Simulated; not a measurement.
# Al3Er2Si2, a composed functional +U: a self-consistent calculation at fixed positions

Program: an electronic-structure code (development build), plane waves with its own PAW datasets. The cell is strained, with displaced atoms. It was generated, and needn't be a real material.

## Input

Lengths are in Å, energies in eV and positions fractional. Keys for the starting density, mixing and convergence are left out.

```yaml
crystal:
  lattice:
    - [-0.102105, 4.064319, -0.003605]
    - [5.025542, -2.160314, -0.029604]
    - [1.239976, -0.025115, -6.522796]
  atoms:
    - { symbol: Al, position: [0.317534, 0.606986, 0.869265] }
    - { symbol: Al, position: [0.660048, 0.377533, 0.131459] }
    - { symbol: Er, position: [0.619442, 0.269646, 0.675454] }
    - { symbol: Er, position: [0.35023, 0.761185, 0.314688] }
    - { symbol: Si, position: [0.101324, 0.178069, 0.356327] }
    - { symbol: Si, position: [0.909496, 0.814588, 0.630967] }
    - { symbol: Al, position: [0.006813, 0.993529, 0.017517] }
kpoints:
  mp_grid: { grid: [5, 4, 3], shift: [0.5, 0.5, 0.5] }
magnetization:
  spin_polarized: false
scf:
  occupations: { method: fermi_dirac }
hamiltonian:
  pseudopotentials: { kind: paw }
  xc: { exchange: pbe, correlation: vwn5 }
  hubbard:
    projectors: all-electron-ortho-atomic
    sites: [{ species: Er, l: f, u_eff: 4.7 }]
basis:
  ecutwfc: 420
```

## Result

- Free energy: -27282.9266 eV per cell, -3897.5609 eV per atom (its zero depends on the PAW datasets)
- Energy extrapolated to zero smearing: -27282.8753 eV per cell
- Valence electrons: 61
- k-points at the start of the run: 30
- Spin: not polarised

Electrons near each atom are the smooth valence density's integral over a sphere (radii in Å: Al 1.40, Er 1.40, Si 1.40). The spheres may overlap, only waves up to 11 Å⁻¹ are summed, and the values aren't ionic charges.

| Atom | Electrons |
|---|---|
| Al 1 | 2.12 |
| Al 2 | 2.20 |
| Er 3 | 20.22 |
| Er 4 | 20.25 |
| Si 5 | 3.67 |
| Si 6 | 3.60 |
| Al 7 | 2.12 |

Eigenvalues of the Hubbard occupation matrices (for one spin):

- Er 3 4f: 0.00 0.98 0.98 0.98 0.99 0.99 0.99
- Er 4 4f: 0.00 0.98 0.98 0.98 0.99 0.99 0.99

Long-wave Fourier components of the smooth valence density, as its integral over the cell times exp(-iG·r), in electrons:

| h k l | d, Å | Re | Im |
|---|---|---|---|
| 0 0 1 | 6.515 | -15.7 | -0.94 |
| 0 1 0 | 4.877 | 0.30 | 0.11 |
| 0 1 1 | 4.324 | 26.6 | -2.66 |
| 1 -1 0 | 3.817 | -20.0 | -5.01 |
| 1 0 0 | 3.683 | -18.7 | -2.31 |
| 0 1 -1 | 3.586 | -26.5 | 3.84 |
| 1 -1 -1 | 3.404 | -10.8 | -1.23 |
| 1 0 1 | 3.314 | -13.9 | -1.65 |
| 0 0 2 | 3.257 | -19.6 | -1.43 |
| 1 -1 1 | 3.193 | 26.6 | 6.10 |
| 1 0 -1 | 3.108 | 27.8 | 1.81 |
| 0 1 2 | 2.988 | -20.0 | 0.86 |
| 1 -2 0 | 2.603 | 18.2 | 5.27 |
| 1 -1 -2 | 2.573 | 27.0 | 3.33 |

This state isn't known to be the ground state.
